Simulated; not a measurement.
# S2CrPd, r2SCAN0: a self-consistent calculation at fixed positions

Program: an electronic-structure code (development build), plane waves with its own PAW datasets. The cell is a known structure type with other elements put in, at an estimated volume. It was generated, and needn't be a real material.

## Input

Lengths are in Å, energies in eV and positions fractional. Keys for the starting density, mixing and convergence are left out.

```yaml
crystal:
  lattice:
    - [3.53688661, 0.0, 0.0]
    - [-1.7684433, 3.06303616, 0.0]
    - [-1.7684433, 1.02101205, 6.23381874]
  atoms:
    - { symbol: S, position: [0.0, 0.0, 0.0] }
    - { symbol: S, position: [0.13, 0.87, 0.39] }
    - { symbol: Cr, position: [0.74, 0.26, 0.22], spin: 3.0 }
    - { symbol: Pd, position: [0.26, 0.74, 0.78], spin: 1.0 }
kpoints:
  mp_grid: { grid: [6, 6, 3], shift: [0, 0, 0] }
magnetization:
  spin_polarized: true
scf:
  occupations: { method: fermi_dirac, width: 0.0493 }
hamiltonian:
  pseudopotentials: { kind: paw }
  xc: r2scan0
basis:
  ecutwfc: 500
```

## Result

- Free energy: -12177.7729 eV per cell, -3044.4432 eV per atom (its zero depends on the PAW datasets)
- Energy extrapolated to zero smearing: -12177.7726 eV per cell
- Valence electrons: 44
- k-points at the start of the run: 34
- Spin: collinear
- Total spin moment of the cell: about 3.1 μB

Electrons near each atom are the smooth valence density's integral over a sphere (radii in Å: S 1.32, Cr 1.40, Pd 1.40). The spheres may overlap, only waves up to 11 Å⁻¹ are summed, and the values aren't ionic charges. The spin moments are the program's own, from other spheres that don't overlap.

| Atom | Electrons | Spin moment, μB |
|---|---|---|
| S 1 | 5.61 | -0.12 |
| S 2 | 5.63 | -0.15 |
| Cr 3 | 13.58 | 2.98 |
| Pd 4 | 17.35 | 0.03 |

Long-wave Fourier components of the smooth valence density, as its integral over the cell times exp(-iG·r), in electrons:

| h k l | d, Å | Re | Im |
|---|---|---|---|
| 0 0 1 | 6.234 | 6.46 | 0.47 |
| 0 0 2 | 3.117 | -16.9 | 3.64 |
| 0 1 0 | 3.023 | 3.11 | 4.27 |
| 1 0 0 | 3.023 | 3.11 | -4.27 |
| 1 -1 -1 | 3.023 | 3.11 | 4.27 |
| 0 1 1 | 2.911 | -18.1 | -2.20 |
| 1 0 -1 | 2.911 | -18.1 | 2.20 |
| 1 -1 0 | 2.911 | -18.1 | -2.20 |
| 0 1 -1 | 2.562 | 18.0 | 0.30 |
| 1 0 1 | 2.562 | 18.0 | -0.30 |
| 1 -1 -2 | 2.562 | 18.0 | 0.30 |
| 0 1 2 | 2.370 | -4.74 | -0.23 |
| 1 0 -2 | 2.370 | -4.74 | 0.23 |
| 1 -1 1 | 2.370 | -4.74 | -0.24 |

This state isn't known to be the ground state. A hybrid can settle in a wrong state on a partly filled d or f shell, so these values are doubtful.
